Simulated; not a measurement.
# Sb4As2Se4, PBE0: a self-consistent calculation at fixed positions

Program: an electronic-structure code (development build), plane waves with its own PAW datasets. The cell is a known structure type with other elements put in, at an estimated volume. It was generated, and needn't be a real material.

## Input

Lengths are in Å, energies in eV and positions fractional. Keys for the starting density, mixing and convergence are left out.

```yaml
crystal:
  lattice:
    - [0.0, 4.070617, 0.0]
    - [5.526538, -2.035308, 0.0]
    - [-0.04849, 2.035308, -11.615128]
  atoms:
    - { symbol: Sb, position: [0.9548, 0.7341, 0.8245] }
    - { symbol: Sb, position: [0.0452, 0.2659, 0.1755] }
    - { symbol: Sb, position: [0.8119, 0.2259, 0.6021] }
    - { symbol: Sb, position: [0.1881, 0.7741, 0.3979] }
    - { symbol: As, position: [0.3942, 0.7728, 0.9844] }
    - { symbol: As, position: [0.6058, 0.2272, 0.0156] }
    - { symbol: Se, position: [0.2114, 0.1852, 0.7624] }
    - { symbol: Se, position: [0.7886, 0.8148, 0.2376] }
    - { symbol: Se, position: [0.5937, 0.779, 0.5916] }
    - { symbol: Se, position: [0.4063, 0.221, 0.4084] }
kpoints:
  mp_grid: { grid: [3, 2, 1], shift: [0, 0, 0] }
magnetization:
  spin_polarized: false
scf:
  occupations: { method: fermi_dirac }
hamiltonian:
  pseudopotentials: { kind: paw }
  xc: pbe0
basis:
  ecutwfc: 420
```

## Result

The hybrid ran on the mesh above. Its free energy and density were then corrected to a 5×3×2 mesh, by adding the change that a PBE run showed between the two meshes.

- Free energy: -57549.2196 eV per cell, -5754.9220 eV per atom (its zero depends on the PAW datasets)
- Valence electrons: 154
- k-points at the start of the run: 4
- Spin: not polarised

Electrons near each atom are the smooth valence density's integral over a sphere (radii in Å: Sb 1.40, As 1.40, Se 1.40). The spheres may overlap, only waves up to 11 Å⁻¹ are summed, and the values aren't ionic charges.

| Atom | Electrons |
|---|---|
| Sb 1 | 12.97 |
| Sb 2 | 12.97 |
| Sb 3 | 12.95 |
| Sb 4 | 12.95 |
| As 5 | 13.88 |
| As 6 | 13.88 |
| Se 7 | 15.02 |
| Se 8 | 15.02 |
| Se 9 | 15.05 |
| Se 10 | 15.05 |

Long-wave Fourier components of the smooth valence density, as its integral over the cell times exp(-iG·r), in electrons:

| h k l | d, Å | Re | Im |
|---|---|---|---|
| 0 0 1 | 11.615 | -4.74 | 0.00 |
| 0 0 2 | 5.808 | 1.65 | 0.00 |
| 0 1 0 | 5.527 | 21.2 | 0.00 |
| 0 1 -1 | 4.998 | -4.44 | 0.00 |
| 0 1 1 | 4.982 | -2.95 | 0.00 |
| 0 1 -2 | 4.012 | 13.0 | 0.00 |
| 0 1 2 | 3.995 | -17.9 | 0.00 |
| 0 0 3 | 3.872 | 6.64 | 0.00 |
| 1 0 0 | 3.770 | -4.72 | 0.00 |
| 1 -1 1 | 3.770 | -4.72 | 0.00 |
| 1 0 1 | 3.768 | 3.62 | 0.00 |
| 1 -1 0 | 3.768 | 3.62 | 0.00 |
| 1 0 -1 | 3.428 | 0.99 | 0.00 |
| 1 -1 2 | 3.428 | 0.99 | 0.00 |

This state isn't known to be the ground state.
